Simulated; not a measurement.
# Cl16Ag4Au4, r2SCAN: a self-consistent calculation at fixed positions

Program: an electronic-structure code (development build), plane waves with its own PAW datasets. The cell is a slab in vacuum. It was generated, and needn't be a real material.

## Input

Lengths are in Å, energies in eV and positions fractional. Keys for the starting density, mixing and convergence are left out.

```yaml
crystal:
  lattice:
    - [11.732397, 0.0, 0.0]
    - [-0.297798, -6.597652, 0.0]
    - [0.0, 0.0, 20.299438]
  atoms:
    - { symbol: Cl, position: [0.162902, 0.05224, 0.071665] }
    - { symbol: Cl, position: [0.237749, 0.852772, 0.262954] }
    - { symbol: Cl, position: [0.395659, 0.189141, 0.165065] }
    - { symbol: Cl, position: [0.450927, 0.017337, 0.361633] }
    - { symbol: Cl, position: [0.904051, 0.712285, 0.145495] }
    - { symbol: Cl, position: [0.945763, 0.529215, 0.341996] }
    - { symbol: Cl, position: [0.665015, 0.586325, 0.05677] }
    - { symbol: Cl, position: [0.725594, 0.377981, 0.240336] }
    - { symbol: Cl, position: [0.930757, 0.256977, 0.05364] }
    - { symbol: Cl, position: [0.986658, 0.086286, 0.255292] }
    - { symbol: Cl, position: [0.608074, 0.112656, 0.074072] }
    - { symbol: Cl, position: [0.649739, 0.905578, 0.263175] }
    - { symbol: Cl, position: [0.126789, 0.508422, 0.166204] }
    - { symbol: Cl, position: [0.181643, 0.311633, 0.353948] }
    - { symbol: Cl, position: [0.444708, 0.704717, 0.141104] }
    - { symbol: Cl, position: [0.491042, 0.496896, 0.329669] }
    - { symbol: Ag, position: [0.79778, 0.084868, 0.158869] }
    - { symbol: Ag, position: [0.852963, 0.917334, 0.351372] }
    - { symbol: Ag, position: [0.26631, 0.684888, 0.072877] }
    - { symbol: Ag, position: [0.326885, 0.464329, 0.257169] }
    - { symbol: Au, position: [0.004527, 0.982551, 0.009167] }
    - { symbol: Au, position: [0.06177, 0.792915, 0.209797] }
    - { symbol: Au, position: [0.539127, 0.365081, 0.111356] }
    - { symbol: Au, position: [0.585845, 0.202408, 0.306253] }
kpoints:
  mp_grid: { grid: [2, 3, 1], shift: [0.0, 0.5, 0.0] }
magnetization:
  spin_polarized: false
scf:
  occupations: { method: cold, width: 0.0645 }
  lower_state_search: "off"
hamiltonian:
  pseudopotentials: { kind: paw }
  xc: r2scan
basis:
  ecutwfc: 500
```

## Result

- Free energy: -100410.4883 eV per cell, -4183.7703 eV per atom (its zero depends on the PAW datasets)
- Energy extrapolated to zero smearing: -100410.4807 eV per cell
- Valence electrons: 264
- k-points at the start of the run: 4
- Spin: not polarised

Electrons near each atom are the smooth valence density's integral over a sphere (radii in Å: Cl 1.28, Ag 1.40, Au 1.40). The spheres may overlap, only waves up to 11 Å⁻¹ are summed, and the values aren't ionic charges.

| Atom | Electrons |
|---|---|
| Cl 1 | 6.21 |
| Cl 2 | 6.17 |
| Cl 3 | 6.23 |
| Cl 4 | 6.21 |
| Cl 5 | 6.20 |
| Cl 6 | 6.02 |
| Cl 7 | 6.19 |
| Cl 8 | 6.18 |
| Cl 9 | 6.23 |
| Cl 10 | 6.18 |
| Cl 11 | 6.50 |
| Cl 12 | 6.19 |
| Cl 13 | 6.26 |
| Cl 14 | 5.98 |
| Cl 15 | 6.15 |
| Cl 16 | 6.23 |
| Ag 17 | 17.79 |
| Ag 18 | 17.71 |
| Ag 19 | 17.81 |
| Ag 20 | 17.83 |
| Au 21 | 17.82 |
| Au 22 | 17.97 |
| Au 23 | 18.16 |
| Au 24 | 17.95 |

Long-wave Fourier components of the smooth valence density, as its integral over the cell times exp(-iG·r), in electrons:

| h k l | d, Å | Re | Im |
|---|---|---|---|
| 0 0 1 | 20.299 | 70.3 | -191 |
| 1 0 0 | 11.720 | 5.62 | 3.36 |
| 1 0 1 | 10.150 | 15.4 | -2.62 |
| 1 0 -1 | 10.150 | 7.38 | -15.4 |
| 0 0 2 | 10.150 | -54.8 | -45.9 |
| 1 0 2 | 7.673 | 3.41 | -1.34 |
| 1 0 -2 | 7.673 | 24.2 | -3.77 |
| 0 0 3 | 6.766 | 27.1 | -15.3 |
| 0 1 0 | 6.598 | 20.2 | -5.92 |
| 0 1 1 | 6.275 | -2.40 | -1.07 |
| 0 1 -1 | 6.275 | 11.1 | 11.3 |
| 1 -1 0 | 5.864 | 13.6 | -3.19 |
| 2 0 0 | 5.860 | 17.3 | 1.62 |
| 1 0 3 | 5.860 | 10.7 | 12.2 |

This state isn't known to be the ground state.
